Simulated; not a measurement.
# SbMn2Na3O6, PBE: a self-consistent calculation at fixed positions

Program: an electronic-structure code (development build), plane waves with its own PAW datasets. The cell is strained, with displaced atoms. It was generated, and needn't be a real material.

## Input

Lengths are in Å, energies in eV and positions fractional. Keys for the starting density, mixing and convergence are left out.

```yaml
crystal:
  lattice:
    - [2.747157, 4.735055, 0.040292]
    - [2.896175, -4.821315, -0.022177]
    - [1.892023, -0.064762, -5.395639]
  atoms:
    - { symbol: Sb, position: [0.990999, 0.999695, 0.01098] }
    - { symbol: Mn, position: [0.660823, 0.328376, 0.014211] }
    - { symbol: Mn, position: [0.345726, 0.664456, 0.987491] }
    - { symbol: Na, position: [0.49497, 0.50312, 0.484787] }
    - { symbol: Na, position: [0.839877, 0.168897, 0.50077] }
    - { symbol: Na, position: [0.156758, 0.836061, 0.48553] }
    - { symbol: O, position: [0.629134, 0.951772, 0.211157] }
    - { symbol: O, position: [0.055259, 0.371043, 0.790885] }
    - { symbol: O, position: [0.347, 0.044129, 0.807223] }
    - { symbol: O, position: [0.945319, 0.615251, 0.215914] }
    - { symbol: O, position: [0.749128, 0.759084, 0.80153] }
    - { symbol: O, position: [0.251427, 0.240601, 0.202388] }
kpoints:
  mp_grid: { grid: [4, 4, 4], shift: [0.0, 0.0, 0.5] }
magnetization:
  spin_polarized: false
scf:
  occupations: { method: fermi_dirac }
  lower_state_search: "off"
hamiltonian:
  pseudopotentials: { kind: paw }
  xc: pbe
basis:
  ecutwfc: 420
```

## Result

- Free energy: -22145.2704 eV per cell, -1845.4392 eV per atom (its zero depends on the PAW datasets)
- Energy extrapolated to zero smearing: -22145.0873 eV per cell
- Valence electrons: 108
- k-points at the start of the run: 32
- Spin: not polarised

Electrons near each atom are the smooth valence density's integral over a sphere (radii in Å: Sb 1.40, Mn 1.40, Na 1.40, O 0.95). The spheres may overlap, only waves up to 11 Å⁻¹ are summed, and the values aren't ionic charges.

| Atom | Electrons |
|---|---|
| Sb 1 | 13.69 |
| Mn 2 | 14.31 |
| Mn 3 | 14.30 |
| Na 4 | 8.38 |
| Na 5 | 8.45 |
| Na 6 | 8.46 |
| O 7 | 5.67 |
| O 8 | 5.64 |
| O 9 | 5.66 |
| O 10 | 5.62 |
| O 11 | 5.65 |
| O 12 | 5.67 |

Long-wave Fourier components of the smooth valence density, as its integral over the cell times exp(-iG·r), in electrons:

| h k l | d, Å | Re | Im |
|---|---|---|---|
| 0 0 1 | 5.401 | 23.8 | -2.69 |
| 1 -1 0 | 4.776 | 2.51 | 1.24 |
| 0 1 0 | 4.705 | 2.26 | -0.43 |
| 1 0 0 | 4.606 | 1.56 | 0.23 |
| 0 1 1 | 4.218 | -0.89 | -0.59 |
| 1 0 1 | 4.111 | -0.52 | 0.74 |
| 1 -1 -1 | 3.602 | 2.61 | 0.42 |
| 1 -1 1 | 3.555 | -3.00 | 0.43 |
| 0 1 -1 | 3.120 | 0.80 | -0.33 |
| 1 0 -1 | 3.106 | -4.96 | 0.07 |
| 1 1 1 | 2.778 | 9.81 | -1.18 |
| 1 -2 0 | 2.764 | 6.19 | -1.68 |
| 0 1 2 | 2.714 | -7.73 | -1.30 |
| 2 -1 0 | 2.704 | 2.79 | -1.85 |

This state isn't known to be the ground state.
